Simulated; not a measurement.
# S8Lu4Cd2, PBE: a self-consistent calculation at fixed positions

Program: an electronic-structure code (development build), plane waves with its own PAW datasets. The cell is disordered. It was generated, and needn't be a real material.

## Input

Lengths are in Å, energies in eV and positions fractional. Keys for the starting density, mixing and convergence are left out.

```yaml
crystal:
  lattice:
    - [6.603152, -0.851201, 0.279286]
    - [0.144613, 7.839809, -1.029887]
    - [0.603407, -0.094393, 6.537229]
  atoms:
    - { symbol: S, position: [0.12623, 0.426964, 0.708831] }
    - { symbol: S, position: [0.752507, 0.830904, 0.198876] }
    - { symbol: S, position: [0.094565, 0.149998, 0.007125] }
    - { symbol: S, position: [0.415399, 0.750497, 0.397016] }
    - { symbol: S, position: [0.618572, 0.525045, 0.197049] }
    - { symbol: S, position: [0.992379, 0.680669, 0.930066] }
    - { symbol: S, position: [0.719974, 0.120863, 0.394671] }
    - { symbol: S, position: [0.24353, 0.164739, 0.330278] }
    - { symbol: Lu, position: [0.982745, 0.937497, 0.613614] }
    - { symbol: Lu, position: [0.06451, 0.494595, 0.280383] }
    - { symbol: Lu, position: [0.637176, 0.565981, 0.656556] }
    - { symbol: Lu, position: [0.391701, 0.889423, 0.995567] }
    - { symbol: Cd, position: [0.399536, 0.184734, 0.692533] }
    - { symbol: Cd, position: [0.767981, 0.275766, 0.905369] }
kpoints:
  mp_grid: { grid: [3, 3, 3], shift: [0.0, 0.5, 0.0] }
magnetization:
  spin_polarized: false
scf:
  occupations: { method: fermi_dirac }
  lower_state_search: "off"
hamiltonian:
  pseudopotentials: { kind: paw }
  xc: pbe
basis:
  ecutwfc: 420
```

## Result

- Free energy: -82659.4373 eV per cell, -5904.2455 eV per atom (its zero depends on the PAW datasets)
- Energy extrapolated to zero smearing: -82659.3146 eV per cell
- Valence electrons: 188
- k-points at the start of the run: 14
- Spin: not polarised

Electrons near each atom are the smooth valence density's integral over a sphere (radii in Å: S 1.32, Lu 1.40, Cd 1.40). The spheres may overlap, only waves up to 11 Å⁻¹ are summed, and the values aren't ionic charges.

| Atom | Electrons |
|---|---|
| S 1 | 5.18 |
| S 2 | 5.18 |
| S 3 | 5.25 |
| S 4 | 5.23 |
| S 5 | 5.22 |
| S 6 | 5.23 |
| S 7 | 5.13 |
| S 8 | 5.21 |
| Lu 9 | 22.60 |
| Lu 10 | 22.58 |
| Lu 11 | 22.64 |
| Lu 12 | 22.60 |
| Cd 13 | 18.75 |
| Cd 14 | 18.70 |

Long-wave Fourier components of the smooth valence density, as its integral over the cell times exp(-iG·r), in electrons:

| h k l | d, Å | Re | Im |
|---|---|---|---|
| 0 1 0 | 7.791 | -0.63 | -2.66 |
| 1 0 0 | 6.572 | 2.36 | 3.44 |
| 0 0 1 | 6.452 | -1.75 | 25.8 |
| 0 1 -1 | 5.317 | -3.39 | -19.0 |
| 1 -1 0 | 5.282 | -7.47 | -17.8 |
| 1 0 1 | 4.909 | -27.7 | -21.7 |
| 1 1 0 | 4.800 | -3.63 | -21.7 |
| 0 1 1 | 4.682 | 20.8 | 12.9 |
| 1 -1 1 | 4.514 | -14.6 | 37.0 |
| 1 0 -1 | 4.350 | 2.72 | 14.8 |
| 0 2 0 | 3.896 | 19.3 | 4.92 |
| 1 1 1 | 3.867 | 4.79 | 2.58 |
| 1 1 -1 | 3.835 | -7.74 | -49.7 |
| 1 -1 -1 | 3.761 | -78.4 | -24.1 |

This state isn't known to be the ground state.
